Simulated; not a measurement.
# Br4Zn8N4, r2SCAN: a self-consistent calculation at fixed positions

Program: an electronic-structure code (development build), plane waves with its own PAW datasets. The cell is strained, with displaced atoms. It was generated, and needn't be a real material.

## Input

Lengths are in Å, energies in eV and positions fractional. Keys for the starting density, mixing and convergence are left out.

```yaml
crystal:
  lattice:
    - [6.288268, 0.059252, -0.001897]
    - [0.072851, 7.626052, -0.087049]
    - [-0.001858, -0.069344, 6.135918]
  atoms:
    - { symbol: Br, position: [0.428185, 0.388638, 0.364042] }
    - { symbol: Br, position: [0.575594, 0.63217, 0.883784] }
    - { symbol: Br, position: [0.078231, 0.877086, 0.887884] }
    - { symbol: Br, position: [0.930911, 0.104031, 0.379065] }
    - { symbol: Zn, position: [0.62898, 0.68008, 0.351844] }
    - { symbol: Zn, position: [0.363891, 0.342626, 0.842471] }
    - { symbol: Zn, position: [0.881751, 0.192552, 0.850102] }
    - { symbol: Zn, position: [0.150294, 0.827985, 0.350438] }
    - { symbol: Zn, position: [0.468845, 0.954471, 0.660384] }
    - { symbol: Zn, position: [0.523561, 0.01335, 0.152798] }
    - { symbol: Zn, position: [0.019941, 0.467698, 0.163458] }
    - { symbol: Zn, position: [0.992602, 0.535019, 0.64385] }
    - { symbol: "N", position: [0.414364, 0.88627, 0.368176] }
    - { symbol: "N", position: [0.56842, 0.125011, 0.879466] }
    - { symbol: "N", position: [0.073897, 0.370294, 0.847707] }
    - { symbol: "N", position: [0.93194, 0.617755, 0.359977] }
kpoints:
  mp_grid: { grid: [3, 3, 3], shift: [0.5, 0.0, 0.0] }
magnetization:
  spin_polarized: false
scf:
  occupations: { method: fermi_dirac }
  lower_state_search: "off"
hamiltonian:
  pseudopotentials: { kind: paw }
  xc: r2scan
basis:
  ecutwfc: 500
```

## Result

- Free energy: -39322.5564 eV per cell, -2457.6598 eV per atom (its zero depends on the PAW datasets)
- Energy extrapolated to zero smearing: -39322.5564 eV per cell
- Valence electrons: 144
- k-points at the start of the run: 14
- Spin: not polarised

Electrons near each atom are the smooth valence density's integral over a sphere (radii in Å: Br 1.40, Zn 1.40, N 1.02). The spheres may overlap, only waves up to 11 Å⁻¹ are summed, and the values aren't ionic charges.

| Atom | Electrons |
|---|---|
| Br 1 | 6.11 |
| Br 2 | 6.11 |
| Br 3 | 6.10 |
| Br 4 | 6.14 |
| Zn 5 | 11.40 |
| Zn 6 | 11.54 |
| Zn 7 | 11.53 |
| Zn 8 | 11.82 |
| Zn 9 | 11.55 |
| Zn 10 | 11.74 |
| Zn 11 | 11.75 |
| Zn 12 | 11.67 |
| N 13 | 5.14 |
| N 14 | 4.83 |
| N 15 | 5.04 |
| N 16 | 5.03 |

Long-wave Fourier components of the smooth valence density, as its integral over the cell times exp(-iG·r), in electrons:

| h k l | d, Å | Re | Im |
|---|---|---|---|
| 0 1 0 | 7.624 | -1.00 | 3.16 |
| 1 0 0 | 6.287 | 0.16 | -3.89 |
| 0 0 1 | 6.135 | -0.53 | -0.84 |
| 1 1 0 | 4.896 | -24.5 | -4.42 |
| 0 1 -1 | 4.833 | -22.2 | -22.2 |
| 1 -1 0 | 4.806 | -26.3 | 3.84 |
| 0 1 1 | 4.727 | 23.3 | -25.1 |
| 1 0 -1 | 4.391 | -2.41 | 0.84 |
| 1 0 1 | 4.390 | 0.42 | 2.33 |
| 1 1 -1 | 3.855 | 5.94 | 8.94 |
| 0 2 0 | 3.812 | 14.5 | 6.22 |
| 1 -1 1 | 3.809 | -6.54 | 10.9 |
| 1 1 1 | 3.800 | -5.79 | 9.16 |
| 1 -1 -1 | 3.758 | 8.27 | 8.75 |

This state isn't known to be the ground state.
